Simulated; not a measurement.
# SeO2Gd2, a composed functional: a self-consistent calculation at fixed positions

Program: an electronic-structure code (development build), plane waves with its own PAW datasets. The cell is strained, with displaced atoms. It was generated, and needn't be a real material.

## Input

Lengths are in Å, energies in eV and positions fractional. Keys for the starting density, mixing and convergence are left out.

```yaml
crystal:
  lattice:
    - [3.87084, -3.8e-05, 0.005313]
    - [-1.935453, 3.356127, -0.005324]
    - [0.009403, -0.005451, 6.850947]
  atoms:
    - { symbol: Se, position: [0.045453, 0.048745, 0.002867], spin: 0.0 }
    - { symbol: O, position: [0.330256, 0.658297, 0.616044], spin: 0.0 }
    - { symbol: O, position: [0.65747, 0.340417, 0.383716], spin: 0.0 }
    - { symbol: Gd, position: [0.341123, 0.66108, 0.281016], spin: 7.0 }
    - { symbol: Gd, position: [0.679887, 0.345666, 0.707861], spin: -7.0 }
kpoints:
  mp_grid: { grid: [3, 3, 2], shift: [0, 0, 0] }
magnetization:
  spin_polarized: true
scf:
  occupations: { method: fermi_dirac }
hamiltonian:
  pseudopotentials: { kind: paw }
  xc: { preset: r2scan0, exx: 0.078 }
basis:
  ecutwfc: 500
```

## Result

The hybrid ran on the mesh above. Its free energy and density were then corrected to a 5×5×3 mesh, by adding the change that an r2SCAN run showed between the two meshes.

- Free energy: -25317.3286 eV per cell, -5063.4657 eV per atom (its zero depends on the PAW datasets)
- Valence electrons: 64
- k-points at the start of the run: 10
- Spin: collinear
- Total spin moment of the cell: about 0.0 μB

Electrons near each atom are the smooth valence density's integral over a sphere (radii in Å: Se 1.40, O 0.95, Gd 1.40). The spheres may overlap, only waves up to 11 Å⁻¹ are summed, and the values aren't ionic charges. The spin moments are the program's own, from other spheres that don't overlap.

| Atom | Electrons | Spin moment, μB |
|---|---|---|
| Se 1 | 15.29 | 0.00 |
| O 2 | 5.76 | 0.02 |
| O 3 | 5.76 | -0.02 |
| Gd 4 | 15.74 | 6.86 |
| Gd 5 | 15.77 | -6.85 |

Long-wave Fourier components of the smooth valence density, as its integral over the cell times exp(-iG·r), in electrons:

| h k l | d, Å | Re | Im |
|---|---|---|---|
| 0 0 1 | 6.851 | -0.92 | -0.53 |
| 0 0 2 | 3.425 | -7.59 | -1.88 |
| 0 1 0 | 3.356 | -6.63 | -3.32 |
| 1 -1 0 | 3.353 | -3.20 | 0.57 |
| 1 0 0 | 3.353 | -4.85 | -2.81 |
| 0 1 -1 | 3.016 | 5.11 | -2.30 |
| 1 -1 1 | 3.016 | 28.8 | -0.26 |
| 1 0 1 | 3.014 | 3.90 | -2.48 |
| 0 1 1 | 3.012 | 28.6 | -3.26 |
| 1 0 -1 | 3.010 | 28.9 | -4.99 |
| 1 -1 -1 | 3.008 | 3.87 | 1.99 |
| 1 -1 2 | 2.400 | 16.1 | 0.10 |
| 0 1 -2 | 2.399 | 16.4 | -3.80 |
| 1 0 2 | 2.398 | 15.5 | -3.16 |

This state isn't known to be the ground state.
